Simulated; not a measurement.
# N2Br2H8, a composed functional: a self-consistent calculation at fixed positions

Program: an electronic-structure code (development build), plane waves with its own PAW datasets. The cell is a known structure type with other elements put in, at an estimated volume, with no exact symmetry. It was generated, and needn't be a real material.

## Input

Lengths are in Å, energies in eV and positions fractional. Keys for the starting density, mixing and convergence are left out.

```yaml
crystal:
  lattice:
    - [5.92065099, 6.22e-05, 0.0001234]
    - [6.22e-05, 5.9210222, -0.00063305]
    - [8.829e-05, -0.00044946, 4.20395864]
  atoms:
    - { symbol: "N", position: [0.993962, 0.983928, 0.999556] }
    - { symbol: "N", position: [0.500919, 0.499627, 0.965323] }
    - { symbol: Br, position: [0.017129, 0.504814, 0.478035] }
    - { symbol: Br, position: [0.503113, 0.008159, 0.535495] }
    - { symbol: H, position: [0.000523, 0.152252, 0.177295] }
    - { symbol: H, position: [0.340904, 0.513317, 0.118972] }
    - { symbol: H, position: [0.019924, 0.84401, 0.174555] }
    - { symbol: H, position: [0.656976, 0.503888, 0.149663] }
    - { symbol: H, position: [0.493221, 0.360953, 0.853107] }
    - { symbol: H, position: [0.847934, 0.992373, 0.877018] }
    - { symbol: H, position: [0.48917, 0.629301, 0.890473] }
    - { symbol: H, position: [0.154708, 0.992259, 0.842884] }
kpoints:
  mp_grid: { grid: [3, 3, 4], shift: [0.0, 0.0, 0.0] }
magnetization:
  spin_polarized: false
scf:
  occupations: { method: gaussian, width: 0.1315 }
  lower_state_search: "off"
hamiltonian:
  pseudopotentials: { kind: paw }
  xc: { exchange: r2scan, correlation: pbe }
basis:
  ecutwfc: 500
```

## Result

- Free energy: -6486.5253 eV per cell, -540.5438 eV per atom (its zero depends on the PAW datasets)
- Energy extrapolated to zero smearing: -6486.5253 eV per cell
- Valence electrons: 32
- k-points at the start of the run: 19
- Spin: not polarised

Electrons near each atom are the smooth valence density's integral over a sphere (radii in Å: N 1.02, Br 1.40, H 0.66). The spheres may overlap, only waves up to 11 Å⁻¹ are summed, and the values aren't ionic charges.

| Atom | Electrons |
|---|---|
| N 1 | 5.34 |
| N 2 | 5.70 |
| Br 3 | 6.10 |
| Br 4 | 6.12 |
| H 5 | 0.62 |
| H 6 | 0.73 |
| H 7 | 0.77 |
| H 8 | 0.65 |
| H 9 | 1.08 |
| H 10 | 0.96 |
| H 11 | 1.39 |
| H 12 | 0.72 |

Long-wave Fourier components of the smooth valence density, as its integral over the cell times exp(-iG·r), in electrons:

| h k l | d, Å | Re | Im |
|---|---|---|---|
| 0 1 0 | 5.921 | -0.14 | 0.46 |
| 1 0 0 | 5.921 | -0.04 | -0.51 |
| 0 0 1 | 4.204 | 2.38 | 1.10 |
| 1 1 0 | 4.187 | 2.32 | 1.55 |
| 1 -1 0 | 4.187 | 2.14 | -0.10 |
| 0 1 -1 | 3.428 | -0.32 | -0.50 |
| 1 0 1 | 3.428 | -0.20 | -2.60 |
| 1 0 -1 | 3.428 | -0.23 | 3.40 |
| 0 1 1 | 3.428 | -0.07 | 1.68 |
| 1 -1 1 | 2.967 | 13.9 | 0.41 |
| 1 1 -1 | 2.967 | 14.0 | -0.51 |
| 1 1 1 | 2.966 | 13.7 | 0.44 |
| 1 -1 -1 | 2.966 | 13.7 | -0.75 |
| 0 2 0 | 2.961 | 14.0 | 0.19 |

This state isn't known to be the ground state.
